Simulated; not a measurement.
# P4ErN2Ti2F6, PBE: a self-consistent calculation at fixed positions

Program: an electronic-structure code (development build), plane waves with its own PAW datasets. The cell is a stack of two films. It was generated, and needn't be a real material.

## Input

Lengths are in Å, energies in eV and positions fractional. Keys for the starting density, mixing and convergence are left out.

```yaml
crystal:
  lattice:
    - [5.136387, 0.181653, 0.013292]
    - [2.360755, -4.336494, -0.105128]
    - [0.024076, 0.235102, 9.466873]
  atoms:
    - { symbol: P, position: [0.844615, 0.818005, 0.212751] }
    - { symbol: P, position: [0.239438, 0.622892, 0.414371] }
    - { symbol: P, position: [0.846928, 0.313138, 0.09818] }
    - { symbol: P, position: [0.445107, 0.016105, 0.410034] }
    - { symbol: Er, position: [0.840647, 0.323653, 0.416192] }
    - { symbol: "N", position: [0.348386, 0.320263, 0.154446] }
    - { symbol: "N", position: [0.325396, 0.824678, 0.156897] }
    - { symbol: Ti, position: [0.628294, 0.172703, 0.692948] }
    - { symbol: F, position: [0.859686, 0.268858, 0.794057] }
    - { symbol: F, position: [0.722442, 0.830516, 0.794739] }
    - { symbol: F, position: [0.303376, 0.401074, 0.795342] }
    - { symbol: F, position: [0.387851, 0.082001, 0.58117] }
    - { symbol: F, position: [0.526545, 0.511203, 0.580283] }
    - { symbol: F, position: [0.966478, 0.927213, 0.582253] }
    - { symbol: Ti, position: [0.96477, 0.50426, 0.906512] }
kpoints:
  mp_grid: { grid: [4, 4, 2], shift: [0.5, 0.0, 0.0] }
magnetization:
  spin_polarized: false
scf:
  occupations: { method: fermi_dirac }
  lower_state_search: "off"
hamiltonian:
  pseudopotentials: { kind: paw }
  xc: pbe
basis:
  ecutwfc: 420
```

## Result

- Free energy: -25720.5798 eV per cell, -1714.7053 eV per atom (its zero depends on the PAW datasets)
- Energy extrapolated to zero smearing: -25720.2097 eV per cell
- Valence electrons: 118
- k-points at the start of the run: 16
- Spin: not polarised

Electrons near each atom are the smooth valence density's integral over a sphere (radii in Å: P 1.39, Er 1.40, N 1.02, Ti 1.40, F 0.96). The spheres may overlap, only waves up to 11 Å⁻¹ are summed, and the values aren't ionic charges.

| Atom | Electrons |
|---|---|
| P 1 | 4.12 |
| P 2 | 4.38 |
| P 3 | 4.29 |
| P 4 | 5.40 |
| Er 5 | 20.21 |
| N 6 | 4.23 |
| N 7 | 4.23 |
| Ti 8 | 13.28 |
| F 9 | 6.89 |
| F 10 | 6.81 |
| F 11 | 6.84 |
| F 12 | 6.92 |
| F 13 | 6.83 |
| F 14 | 6.76 |
| Ti 15 | 11.79 |

Long-wave Fourier components of the smooth valence density, as its integral over the cell times exp(-iG·r), in electrons:

| h k l | d, Å | Re | Im |
|---|---|---|---|
| 0 0 1 | 9.458 | -22.3 | 16.0 |
| 0 0 2 | 4.729 | -2.69 | 5.60 |
| 1 0 0 | 4.597 | 4.75 | 21.1 |
| 0 1 0 | 4.413 | -9.77 | -26.2 |
| 1 1 0 | 4.281 | 3.98 | -1.77 |
| 1 0 1 | 4.180 | -0.72 | -13.2 |
| 1 0 -1 | 4.090 | 14.8 | -3.83 |
| 0 1 -1 | 4.078 | -13.4 | 10.2 |
| 1 1 -1 | 3.933 | -2.64 | 12.2 |
| 0 1 1 | 3.925 | -2.96 | 13.2 |
| 1 1 1 | 3.867 | -34.7 | -0.81 |
| 1 0 2 | 3.343 | -5.57 | 20.1 |
| 0 1 -2 | 3.310 | -13.3 | 19.8 |
| 1 0 -2 | 3.252 | 21.6 | -23.4 |

This state isn't known to be the ground state.
